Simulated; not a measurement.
# CuMn2P2O8H, r2SCAN: a self-consistent calculation at fixed positions

Program: an electronic-structure code (development build), plane waves with its own PAW datasets. The cell is a crystal's, with a point defect. It was generated, and needn't be a real material.

## Input

Lengths are in Å, energies in eV and positions fractional. Keys for the starting density, mixing and convergence are left out.

```yaml
crystal:
  lattice:
    - [4.86756, 0.041774, -0.007784]
    - [1.990391, 5.416076, -0.050962]
    - [0.403487, 2.027161, 6.556205]
  atoms:
    - { symbol: Cu, position: [0.501694, 0.991458, 0.492823] }
    - { symbol: Mn, position: [0.215256, 0.743657, 0.199839] }
    - { symbol: Mn, position: [0.783336, 0.278261, 0.810868] }
    - { symbol: P, position: [0.865715, 0.334722, 0.288029] }
    - { symbol: P, position: [0.144264, 0.659938, 0.706623] }
    - { symbol: O, position: [0.180487, 0.330272, 0.341617] }
    - { symbol: O, position: [0.815189, 0.682671, 0.668569] }
    - { symbol: O, position: [0.737548, 0.238478, 0.482536] }
    - { symbol: O, position: [0.271121, 0.772289, 0.511515] }
    - { symbol: O, position: [0.885623, 0.147871, 0.139603] }
    - { symbol: O, position: [0.113356, 0.849627, 0.854012] }
    - { symbol: O, position: [0.67022, 0.635894, 0.163695] }
    - { symbol: O, position: [0.329299, 0.353877, 0.832209] }
    - { symbol: H, position: [0.581959, 0.019358, 0.133682] }
kpoints:
  mp_grid: { grid: [4, 4, 3], shift: [0.5, 0.0, 0.5] }
magnetization:
  spin_polarized: false
scf:
  occupations: { method: fermi_dirac, width: 0.011 }
  lower_state_search: "off"
hamiltonian:
  pseudopotentials: { kind: paw }
  xc: r2scan
basis:
  ecutwfc: 500
```

## Result

- Free energy: -20514.9363 eV per cell, -1465.3526 eV per atom (its zero depends on the PAW datasets)
- Energy extrapolated to zero smearing: -20514.9324 eV per cell
- Valence electrons: 108
- k-points at the start of the run: 24
- Spin: not polarised

Electrons near each atom are the smooth valence density's integral over a sphere (radii in Å: Cu 1.40, Mn 1.40, P 1.39, O 0.95, H 0.66). The spheres may overlap, only waves up to 11 Å⁻¹ are summed, and the values aren't ionic charges.

| Atom | Electrons |
|---|---|
| Cu 1 | 18.61 |
| Mn 2 | 13.86 |
| Mn 3 | 13.84 |
| P 4 | 8.71 |
| P 5 | 8.50 |
| O 6 | 5.83 |
| O 7 | 5.84 |
| O 8 | 5.95 |
| O 9 | 5.95 |
| O 10 | 5.74 |
| O 11 | 5.74 |
| O 12 | 5.73 |
| O 13 | 5.72 |
| H 14 | 0.41 |

Long-wave Fourier components of the smooth valence density, as the integral over the cell of the density times exp(-iG·r), in electrons:

| h k l | d, Å | Re | Im |
|---|---|---|---|
| 0 0 1 | 6.574 | -14.1 | -1.55 |
| 0 1 0 | 5.173 | 7.44 | 1.00 |
| 0 1 1 | 4.786 | -4.94 | -4.07 |
| 1 0 0 | 4.549 | -2.27 | 0.51 |
| 1 1 0 | 4.232 | 13.5 | -2.16 |
| 1 1 1 | 3.914 | 15.7 | 0.43 |
| 1 0 -1 | 3.826 | 29.3 | 0.23 |
| 1 0 1 | 3.661 | 5.59 | 2.16 |
| 0 1 -1 | 3.595 | -23.1 | 0.72 |
| 0 0 2 | 3.287 | -6.37 | 2.32 |
| 1 1 -1 | 3.285 | 26.3 | 0.53 |
| 0 1 2 | 3.224 | 45.4 | -1.18 |
| 1 -1 0 | 2.942 | -33.1 | -0.33 |
| 1 -1 -1 | 2.903 | 7.68 | -3.34 |

This state isn't known to be the ground state. Spin polarisation was switched off, and a magnetic state may lie much lower.
